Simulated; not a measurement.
# O2RbSm, r2SCAN: a self-consistent calculation at fixed positions

Program: an electronic-structure code (development build), plane waves with its own PAW datasets. The cell is a slab in vacuum. It was generated, and needn't be a real material.

## Input

Lengths are in Å, energies in eV and positions fractional. Keys for the starting density, mixing and convergence are left out.

```yaml
crystal:
  lattice:
    - [3.551604, 0.0, 0.0]
    - [1.769098, 3.093005, 0.0]
    - [0.0, 0.0, 15.402964]
  atoms:
    - { symbol: O, position: [0.875402, 0.016495, 0.342946] }
    - { symbol: O, position: [0.519669, 0.637901, 0.223812] }
    - { symbol: Rb, position: [0.036192, 0.940645, 0.087117] }
    - { symbol: Sm, position: [0.179103, 0.313337, 0.280215] }
kpoints:
  mp_grid: { grid: [6, 6, 1], shift: [0.0, 0.5, 0.0] }
magnetization:
  spin_polarized: true
scf:
  occupations: { method: fermi_dirac }
hamiltonian:
  pseudopotentials: { kind: paw }
  xc: r2scan
basis:
  ecutwfc: 500
```

## Result

- Free energy: -12676.2085 eV per cell, -3169.0521 eV per atom (its zero depends on the PAW datasets)
- Energy extrapolated to zero smearing: -12676.1679 eV per cell
- Valence electrons: 37
- k-points at the start of the run: 18
- Spin: collinear
- Total spin moment of the cell: about 4.8 μB

Electrons near each atom are the smooth valence density's integral over a sphere (radii in Å: O 0.95, Rb 1.40, Sm 1.40). The spheres may overlap, only waves up to 11 Å⁻¹ are summed, and the values aren't ionic charges. The spin moments are the program's own, from other spheres that don't overlap.

| Atom | Electrons | Spin moment, μB |
|---|---|---|
| O 1 | 5.68 | -0.19 |
| O 2 | 5.76 | -0.07 |
| Rb 3 | 7.52 | 0.01 |
| Sm 4 | 13.98 | 4.63 |

Long-wave Fourier components of the smooth valence density, as the integral over the cell of the density times exp(-iG·r), in electrons:

| h k l | d, Å | Re | Im |
|---|---|---|---|
| 0 0 1 | 15.403 | 1.99 | -30.6 |
| 0 0 2 | 7.702 | -17.5 | 1.96 |
| 0 0 3 | 5.134 | 8.97 | 7.92 |
| 0 0 4 | 3.851 | 5.17 | -12.1 |
| 0 1 0 | 3.093 | 2.20 | -3.49 |
| 1 0 0 | 3.083 | 6.65 | -5.04 |
| 0 0 5 | 3.081 | -8.71 | -5.61 |
| 1 1 0 | 3.077 | 1.67 | -0.79 |
| 0 1 1 | 3.033 | -3.05 | 4.07 |
| 0 1 -1 | 3.033 | 4.94 | 3.26 |
| 1 0 1 | 3.023 | -4.68 | -5.01 |
| 1 0 -1 | 3.023 | 5.12 | 2.97 |
| 1 1 1 | 3.018 | 2.11 | -0.80 |
| 1 1 -1 | 3.018 | 5.10 | -2.48 |

This state isn't known to be the ground state. An open f shell has many self-consistent states, and a run often ends in a higher one.
